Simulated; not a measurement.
# YbIr4O8, a composed functional: a self-consistent calculation at fixed positions

Program: an electronic-structure code (development build), plane waves with its own PAW datasets. The cell is a known structure type with other elements put in, then strained and with its atoms displaced. It was generated, and needn't be a real material.

## Input

Lengths are in Å, energies in eV and positions fractional. Keys for the starting density, mixing and convergence are left out.

```yaml
crystal:
  lattice:
    - [-0.000313, -0.049277, 3.290814]
    - [5.050282, -5.297764, 1.723521]
    - [4.306845, 4.554014, -1.724518]
  atoms:
    - { symbol: Yb, position: [0.508355, 0.003269, 0.007252] }
    - { symbol: Ir, position: [0.171002, 0.181339, 0.518967] }
    - { symbol: Ir, position: [0.340098, 0.473816, 0.182984] }
    - { symbol: Ir, position: [0.79989, 0.82587, 0.485312] }
    - { symbol: Ir, position: [0.614594, 0.520187, 0.810079] }
    - { symbol: O, position: [0.530678, 0.310717, 0.380245] }
    - { symbol: O, position: [0.872264, 0.613903, 0.311403] }
    - { symbol: O, position: [0.450719, 0.703146, 0.61468] }
    - { symbol: O, position: [0.143941, 0.3797, 0.701089] }
    - { symbol: O, position: [0.805356, 0.059087, 0.652856] }
    - { symbol: O, position: [0.847663, 0.355373, 0.061963] }
    - { symbol: O, position: [0.182815, 0.944718, 0.354406] }
    - { symbol: O, position: [0.138456, 0.653565, 0.945948] }
kpoints:
  mp_grid: { grid: [6, 3, 3], shift: [0.0, 0.5, 0.5] }
magnetization:
  spin_polarized: false
scf:
  occupations: { method: fermi_dirac }
  lower_state_search: "off"
hamiltonian:
  pseudopotentials: { kind: paw }
  xc: { exchange: rpw86, correlation: pbe }
basis:
  ecutwfc: 420
```

## Result

- Free energy: -66487.0816 eV per cell, -5114.3909 eV per atom (its zero depends on the PAW datasets)
- Energy extrapolated to zero smearing: -66486.9608 eV per cell
- Valence electrons: 140
- k-points at the start of the run: 28
- Spin: not polarised

Electrons near each atom are the smooth valence density's integral over a sphere (radii in Å: Yb 1.40, Ir 1.40, O 0.95). The spheres may overlap, only waves up to 11 Å⁻¹ are summed, and the values aren't ionic charges.

| Atom | Electrons |
|---|---|
| Yb 1 | 21.91 |
| Ir 2 | 16.68 |
| Ir 3 | 16.93 |
| Ir 4 | 16.67 |
| Ir 5 | 16.58 |
| O 6 | 5.88 |
| O 7 | 5.82 |
| O 8 | 5.82 |
| O 9 | 5.88 |
| O 10 | 5.78 |
| O 11 | 5.80 |
| O 12 | 5.80 |
| O 13 | 5.73 |

Long-wave Fourier components of the smooth valence density, as its integral over the cell times exp(-iG·r), in electrons:

| h k l | d, Å | Re | Im |
|---|---|---|---|
| 0 1 0 | 7.292 | -3.16 | -1.24 |
| 0 0 1 | 6.242 | -4.73 | -0.42 |
| 0 1 -1 | 4.855 | -7.44 | -0.21 |
| 0 1 1 | 4.637 | -9.33 | -1.05 |
| 0 2 0 | 3.646 | 23.7 | 1.39 |
| 0 2 -1 | 3.214 | 25.3 | 0.46 |
| 1 1 -1 | 3.146 | -14.2 | 0.13 |
| 0 0 2 | 3.121 | 20.3 | -2.30 |
| 1 0 -1 | 3.104 | -13.7 | 0.94 |
| 1 1 0 | 3.097 | -14.5 | 2.57 |
| 0 2 1 | 3.087 | 44.9 | -2.23 |
| 1 0 0 | 3.087 | -15.5 | -0.69 |
| 0 1 -2 | 2.919 | 44.4 | 2.31 |
| 0 1 2 | 2.822 | 26.2 | -0.57 |

This state isn't known to be the ground state.
